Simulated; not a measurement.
# F6Cs2Zr, a composed functional: a self-consistent calculation at fixed positions

Program: an electronic-structure code (development build), plane waves with its own PAW datasets. The cell is a known structure type with other elements put in, at an estimated volume. It was generated, and needn't be a real material.

## Input

Lengths are in Å, energies in eV and positions fractional. Keys for the starting density, mixing and convergence are left out.

```yaml
crystal:
  lattice:
    - [6.214364, 0.0, 0.0]
    - [-3.107182, 5.381801, 0.0]
    - [0.0, 0.0, 4.862538]
  atoms:
    - { symbol: F, position: [0.167, 0.833, 0.206] }
    - { symbol: F, position: [0.167, 0.334, 0.206] }
    - { symbol: F, position: [0.666, 0.833, 0.206] }
    - { symbol: F, position: [0.833, 0.167, 0.794] }
    - { symbol: F, position: [0.334, 0.167, 0.794] }
    - { symbol: F, position: [0.833, 0.666, 0.794] }
    - { symbol: Cs, position: [0.3333, 0.6667, 0.691] }
    - { symbol: Cs, position: [0.6667, 0.3333, 0.309] }
    - { symbol: Zr, position: [0.0, 0.0, 0.0] }
kpoints:
  mp_grid: { grid: [4, 4, 4], shift: [0.0, 0.0, 0.0] }
magnetization:
  spin_polarized: false
scf:
  occupations: { method: fermi_dirac }
  lower_state_search: "off"
hamiltonian:
  pseudopotentials: { kind: paw }
  xc:
    exchange: { pbe: { weight: 1.0, kappa: 0.817, mu: 0.2051 } }
    correlation: lyp
basis:
  ecutwfc: 420
```

## Result

- Free energy: -20341.2540 eV per cell, -2260.1393 eV per atom (its zero depends on the PAW datasets)
- Energy extrapolated to zero smearing: -20341.2540 eV per cell
- Valence electrons: 72
- k-points at the start of the run: 24
- Spin: not polarised

Electrons near each atom are the smooth valence density's integral over a sphere (radii in Å: F 0.96, Cs 1.40, Zr 1.40). The spheres may overlap, only waves up to 11 Å⁻¹ are summed, and the values aren't ionic charges.

| Atom | Electrons |
|---|---|
| F 1 | 6.71 |
| F 2 | 6.71 |
| F 3 | 6.71 |
| F 4 | 6.71 |
| F 5 | 6.71 |
| F 6 | 6.71 |
| Cs 7 | 6.71 |
| Cs 8 | 6.71 |
| Zr 9 | 10.27 |

Long-wave Fourier components of the smooth valence density, as its integral over the cell times exp(-iG·r), in electrons:

| h k l | d, Å | Re | Im |
|---|---|---|---|
| 1 0 0 | 5.382 | 9.22 | 0.00 |
| 0 1 0 | 5.382 | 9.22 | 0.00 |
| 1 -1 0 | 5.382 | 9.22 | 0.00 |
| 0 0 1 | 4.862 | 15.0 | 0.00 |
| 1 0 1 | 3.608 | 6.63 | 0.00 |
| 1 0 -1 | 3.608 | 13.4 | 0.00 |
| 0 1 1 | 3.608 | 13.4 | 0.00 |
| 0 1 -1 | 3.608 | 6.63 | 0.00 |
| 1 -1 1 | 3.608 | 13.4 | 0.00 |
| 1 -1 -1 | 3.608 | 6.63 | 0.00 |
| 1 1 0 | 3.107 | 1.16 | 0.00 |
| 2 -1 0 | 3.107 | 1.16 | 0.00 |
| 1 -2 0 | 3.107 | 1.16 | 0.00 |
| 2 0 0 | 2.691 | -12.8 | 0.00 |

This state isn't known to be the ground state.
